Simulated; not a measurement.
# Ir4Br4Te4, r2SCAN: a self-consistent calculation at fixed positions

Program: an electronic-structure code (development build), plane waves with its own PAW datasets. The cell is a known structure type with other elements put in, at an estimated volume. It was generated, and needn't be a real material.

## Input

Lengths are in Å, energies in eV and positions fractional. Keys for the starting density, mixing and convergence are left out.

```yaml
crystal:
  lattice:
    - [5.898016, 0.0, 0.0]
    - [0.0, 14.579751, 0.0]
    - [0.0, 0.0, 4.114098]
  atoms:
    - { symbol: Ir, position: [0.0208, 0.3135, 0.0] }
    - { symbol: Ir, position: [0.9792, 0.6865, 0.0] }
    - { symbol: Ir, position: [0.5208, 0.1865, 0.5] }
    - { symbol: Ir, position: [0.4792, 0.8135, 0.5] }
    - { symbol: Br, position: [0.2636, 0.428, 0.0] }
    - { symbol: Br, position: [0.7364, 0.572, 0.0] }
    - { symbol: Br, position: [0.7636, 0.072, 0.5] }
    - { symbol: Br, position: [0.2364, 0.928, 0.5] }
    - { symbol: Te, position: [0.245, 0.1563, 0.0] }
    - { symbol: Te, position: [0.755, 0.8437, 0.0] }
    - { symbol: Te, position: [0.745, 0.3437, 0.5] }
    - { symbol: Te, position: [0.255, 0.6563, 0.5] }
kpoints:
  mp_grid: { grid: [3, 2, 5], shift: [0.5, 0.5, 0.5] }
magnetization:
  spin_polarized: false
scf:
  occupations: { method: fermi_dirac }
  lower_state_search: "off"
hamiltonian:
  pseudopotentials: { kind: paw }
  xc: r2scan
basis:
  ecutwfc: 500
```

## Result

- Free energy: -86943.0549 eV per cell, -7245.2546 eV per atom (its zero depends on the PAW datasets)
- Energy extrapolated to zero smearing: -86942.9148 eV per cell
- Valence electrons: 160
- k-points at the start of the run: 6
- Spin: not polarised

Electrons near each atom are the smooth valence density's integral over a sphere (radii in Å: Ir 1.40, Br 1.40, Te 1.40). The spheres may overlap, only waves up to 11 Å⁻¹ are summed, and the values aren't ionic charges.

| Atom | Electrons |
|---|---|
| Ir 1 | 16.05 |
| Ir 2 | 16.05 |
| Ir 3 | 16.05 |
| Ir 4 | 16.05 |
| Br 5 | 6.33 |
| Br 6 | 6.33 |
| Br 7 | 6.33 |
| Br 8 | 6.33 |
| Te 9 | 14.05 |
| Te 10 | 14.05 |
| Te 11 | 14.05 |
| Te 12 | 14.05 |

Long-wave Fourier components of the smooth valence density, as its integral over the cell times exp(-iG·r), in electrons:

| h k l | d, Å | Re | Im |
|---|---|---|---|
| 0 2 0 | 7.290 | -50.0 | 0.00 |
| 1 1 0 | 5.468 | -19.4 | 0.00 |
| 1 -1 0 | 5.468 | -19.4 | 0.00 |
| 1 2 0 | 4.585 | -25.4 | 0.00 |
| 1 -2 0 | 4.585 | 25.4 | 0.00 |
| 0 1 1 | 3.959 | -8.82 | 0.00 |
| 0 1 -1 | 3.959 | -8.82 | 0.00 |
| 1 3 0 | 3.751 | 42.7 | 0.00 |
| 1 -3 0 | 3.751 | 42.7 | 0.00 |
| 0 4 0 | 3.645 | -35.1 | 0.00 |
| 1 0 1 | 3.374 | 43.8 | 0.00 |
| 1 0 -1 | 3.374 | 43.8 | 0.00 |
| 1 1 1 | 3.287 | -44.2 | 0.00 |
| 1 1 -1 | 3.287 | -44.2 | 0.00 |

This state isn't known to be the ground state.
